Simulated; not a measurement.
# Pt2As4, a composed functional: a self-consistent calculation at fixed positions

Program: an electronic-structure code (development build), plane waves with its own PAW datasets. The cell is a known structure type with other elements put in, at an estimated volume. It was generated, and needn't be a real material.

## Input

Lengths are in Å, energies in eV and positions fractional. Keys for the starting density, mixing and convergence are left out.

```yaml
crystal:
  lattice:
    - [5.573974, 0.0, 0.0]
    - [0.0, 6.349806, 0.0]
    - [0.0, 0.0, 3.048387]
  atoms:
    - { symbol: Pt, position: [0.0, 0.0, 0.0] }
    - { symbol: Pt, position: [0.5, 0.5, 0.5] }
    - { symbol: As, position: [0.17, 0.3666, 0.0] }
    - { symbol: As, position: [0.83, 0.6334, 0.0] }
    - { symbol: As, position: [0.67, 0.1334, 0.5] }
    - { symbol: As, position: [0.33, 0.8666, 0.5] }
kpoints:
  mp_grid: { grid: [3, 3, 6], shift: [0.0, 0.0, 0.5] }
magnetization:
  spin_polarized: false
scf:
  occupations: { method: fermi_dirac, width: 0.0188 }
  lower_state_search: "off"
hamiltonian:
  pseudopotentials: { kind: paw }
  xc:
    exchange: { pbe: { weight: 1.0, kappa: 1.247, mu: 0.1799 } }
    correlation: lda
basis:
  ecutwfc: 420
```

## Result

- Free energy: -44621.5213 eV per cell, -7436.9202 eV per atom (its zero depends on the PAW datasets)
- Energy extrapolated to zero smearing: -44621.5186 eV per cell
- Valence electrons: 96
- k-points at the start of the run: 12
- Spin: not polarised

Electrons near each atom are the smooth valence density's integral over a sphere (radii in Å: Pt 1.40, As 1.40). The spheres may overlap, only waves up to 11 Å⁻¹ are summed, and the values aren't ionic charges.

| Atom | Electrons |
|---|---|
| Pt 1 | 17.25 |
| Pt 2 | 17.25 |
| As 3 | 14.20 |
| As 4 | 14.20 |
| As 5 | 14.20 |
| As 6 | 14.20 |

Long-wave Fourier components of the smooth valence density, as its integral over the cell times exp(-iG·r), in electrons:

| h k l | d, Å | Re | Im |
|---|---|---|---|
| 1 1 0 | 4.189 | 12.1 | 0.00 |
| 1 -1 0 | 4.189 | 12.1 | 0.00 |
| 0 2 0 | 3.175 | 18.5 | 0.00 |
| 2 0 0 | 2.787 | -0.19 | 0.00 |
| 1 2 0 | 2.759 | 33.0 | 0.00 |
| 1 -2 0 | 2.759 | -33.0 | 0.00 |
| 0 1 1 | 2.748 | -5.38 | 0.00 |
| 0 1 -1 | 2.748 | -5.38 | 0.00 |
| 1 0 1 | 2.675 | 37.3 | 0.00 |
| 1 0 -1 | 2.675 | 37.3 | 0.00 |
| 2 1 0 | 2.552 | -22.5 | 0.00 |
| 2 -1 0 | 2.552 | 22.5 | 0.00 |
| 1 1 1 | 2.465 | -22.6 | 0.00 |
| 1 1 -1 | 2.465 | -22.6 | 0.00 |

This state isn't known to be the ground state.
